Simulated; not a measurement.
# Sr2Ni4, PBE: a self-consistent calculation at fixed positions

Program: an electronic-structure code (development build), plane waves with its own PAW datasets. The cell is a known structure type with other elements put in, then strained and with its atoms displaced. It was generated, and needn't be a real material.

## Input

Lengths are in Å, energies in eV and positions fractional. Keys for the starting density, mixing and convergence are left out.

```yaml
crystal:
  lattice:
    - [-0.011485, 3.697735, 3.746336]
    - [3.719367, -0.008081, 3.742931]
    - [3.663731, 3.638695, 0.047555]
  atoms:
    - { symbol: Sr, position: [0.991769, 0.000197, 0.026036] }
    - { symbol: Sr, position: [0.234541, 0.278527, 0.251619] }
    - { symbol: Ni, position: [0.675301, 0.575631, 0.60969] }
    - { symbol: Ni, position: [0.132366, 0.599357, 0.588907] }
    - { symbol: Ni, position: [0.632841, 0.566847, 0.147961] }
    - { symbol: Ni, position: [0.580688, 0.188119, 0.587087] }
kpoints:
  mp_grid: { grid: [4, 4, 4], shift: [0.5, 0.5, 0.5] }
magnetization:
  spin_polarized: false
scf:
  occupations: { method: methfessel_paxton, width: 0.0132 }
  lower_state_search: "off"
hamiltonian:
  pseudopotentials: { kind: paw }
  xc: pbe
basis:
  ecutwfc: 420
```

## Result

- Free energy: -30445.9810 eV per cell, -5074.3302 eV per atom (its zero depends on the PAW datasets)
- Energy extrapolated to zero smearing: -30445.9810 eV per cell
- Valence electrons: 92
- k-points at the start of the run: 32
- Spin: not polarised

Electrons near each atom are the smooth valence density's integral over a sphere (radii in Å: Sr 1.40, Ni 1.38). The spheres may overlap, only waves up to 11 Å⁻¹ are summed, and the values aren't ionic charges.

| Atom | Electrons |
|---|---|
| Sr 1 | 8.26 |
| Sr 2 | 8.33 |
| Ni 3 | 17.62 |
| Ni 4 | 17.70 |
| Ni 5 | 17.79 |
| Ni 6 | 17.82 |

Long-wave Fourier components of the smooth valence density, as its integral over the cell times exp(-iG·r), in electrons:

| h k l | d, Å | Re | Im |
|---|---|---|---|
| 1 0 0 | 4.297 | -13.5 | 15.4 |
| 0 1 0 | 4.292 | -29.5 | 1.71 |
| 1 1 1 | 4.279 | -8.18 | -21.4 |
| 0 0 1 | 4.206 | -22.8 | 6.21 |
| 1 1 0 | 3.720 | 4.59 | 1.31 |
| 0 1 1 | 3.697 | 10.6 | 1.90 |
| 1 0 1 | 3.671 | 4.24 | 0.66 |
| 1 2 1 | 2.638 | 5.70 | 9.71 |
| 2 1 1 | 2.632 | 7.49 | 5.41 |
| 1 -1 0 | 2.629 | 7.13 | -16.6 |
| 1 0 -1 | 2.607 | 6.97 | -1.15 |
| 0 1 -1 | 2.595 | 11.2 | 3.14 |
| 1 1 2 | 2.581 | 4.76 | 7.11 |
| 2 2 1 | 2.252 | 19.3 | -19.0 |

This state isn't known to be the ground state.
